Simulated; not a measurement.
# Nd4Au2P4O2, a composed functional: a self-consistent calculation at fixed positions

Program: an electronic-structure code (development build), plane waves with its own PAW datasets. The cell is a crystal's, with a point defect. It was generated, and needn't be a real material.

## Input

Lengths are in Å, energies in eV and positions fractional. Keys for the starting density, mixing and convergence are left out.

```yaml
crystal:
  lattice:
    - [-0.004761, 4.250579, 0.003328]
    - [7.579927, -2.133784, -0.001609]
    - [-1.008247, 2.120517, -7.546344]
  atoms:
    - { symbol: Nd, position: [0.108311, 0.946795, 0.67541] }
    - { symbol: Nd, position: [0.818567, 0.027287, 0.330818] }
    - { symbol: Nd, position: [0.202211, 0.611407, 0.254404] }
    - { symbol: Nd, position: [0.856557, 0.392275, 0.752898] }
    - { symbol: Au, position: [0.422551, 0.70509, 0.859477] }
    - { symbol: P, position: [0.569131, 0.268368, 0.143014] }
    - { symbol: P, position: [0.122701, 0.282304, 0.988359] }
    - { symbol: P, position: [0.832467, 0.705257, 0.012044] }
    - { symbol: P, position: [0.515582, 0.615831, 0.505427] }
    - { symbol: Au, position: [0.395423, 0.34807, 0.458375] }
    - { symbol: O, position: [0.270179, 0.916115, 0.345693] }
    - { symbol: O, position: [0.667188, 0.069605, 0.599215] }
kpoints:
  mp_grid: { grid: [5, 3, 3], shift: [0.5, 0.5, 0.5] }
magnetization:
  spin_polarized: false
scf:
  occupations: { method: fermi_dirac }
  lower_state_search: standard
hamiltonian:
  pseudopotentials: { kind: paw }
  xc: { exchange: r2scan, correlation: pbe }
basis:
  ecutwfc: 500
```

## Result

- Free energy: -59875.7166 eV per cell, -4989.6430 eV per atom (its zero depends on the PAW datasets)
- Energy extrapolated to zero smearing: -59875.1015 eV per cell
- Valence electrons: 126
- k-points at the start of the run: 23
- Spin: not polarised

Electrons near each atom are the smooth valence density's integral over a sphere (radii in Å: Nd 1.40, Au 1.40, P 1.39, O 0.95). The spheres may overlap, only waves up to 11 Å⁻¹ are summed, and the values aren't ionic charges.

| Atom | Electrons |
|---|---|
| Nd 1 | 11.47 |
| Nd 2 | 11.73 |
| Nd 3 | 11.58 |
| Nd 4 | 11.54 |
| Au 5 | 18.02 |
| P 6 | 4.56 |
| P 7 | 4.55 |
| P 8 | 4.76 |
| P 9 | 5.36 |
| Au 10 | 18.38 |
| O 11 | 5.73 |
| O 12 | 5.78 |

Long-wave Fourier components of the smooth valence density, as the integral over the cell of the density times exp(-iG·r), in electrons:

| h k l | d, Å | Re | Im |
|---|---|---|---|
| 0 0 1 | 7.548 | -18.2 | 4.56 |
| 0 1 0 | 7.511 | -5.86 | 3.73 |
| 0 1 -1 | 5.715 | -4.30 | 19.7 |
| 0 1 1 | 5.004 | -14.3 | 14.7 |
| 1 -1 1 | 3.985 | -11.2 | 4.95 |
| 1 0 0 | 3.983 | -10.7 | -13.2 |
| 1 -1 0 | 3.916 | -0.68 | 11.8 |
| 1 0 1 | 3.909 | -0.76 | 3.28 |
| 0 0 2 | 3.774 | -9.34 | 18.8 |
| 0 2 0 | 3.756 | 0.21 | 5.92 |
| 0 1 -2 | 3.567 | 4.56 | -5.00 |
| 0 2 -1 | 3.555 | -11.8 | -7.50 |
| 1 0 -1 | 3.232 | 9.77 | 3.60 |
| 1 -1 2 | 3.230 | 7.33 | -0.88 |

This state isn't known to be the ground state. Spin polarisation was switched off, and a magnetic state may lie much lower.
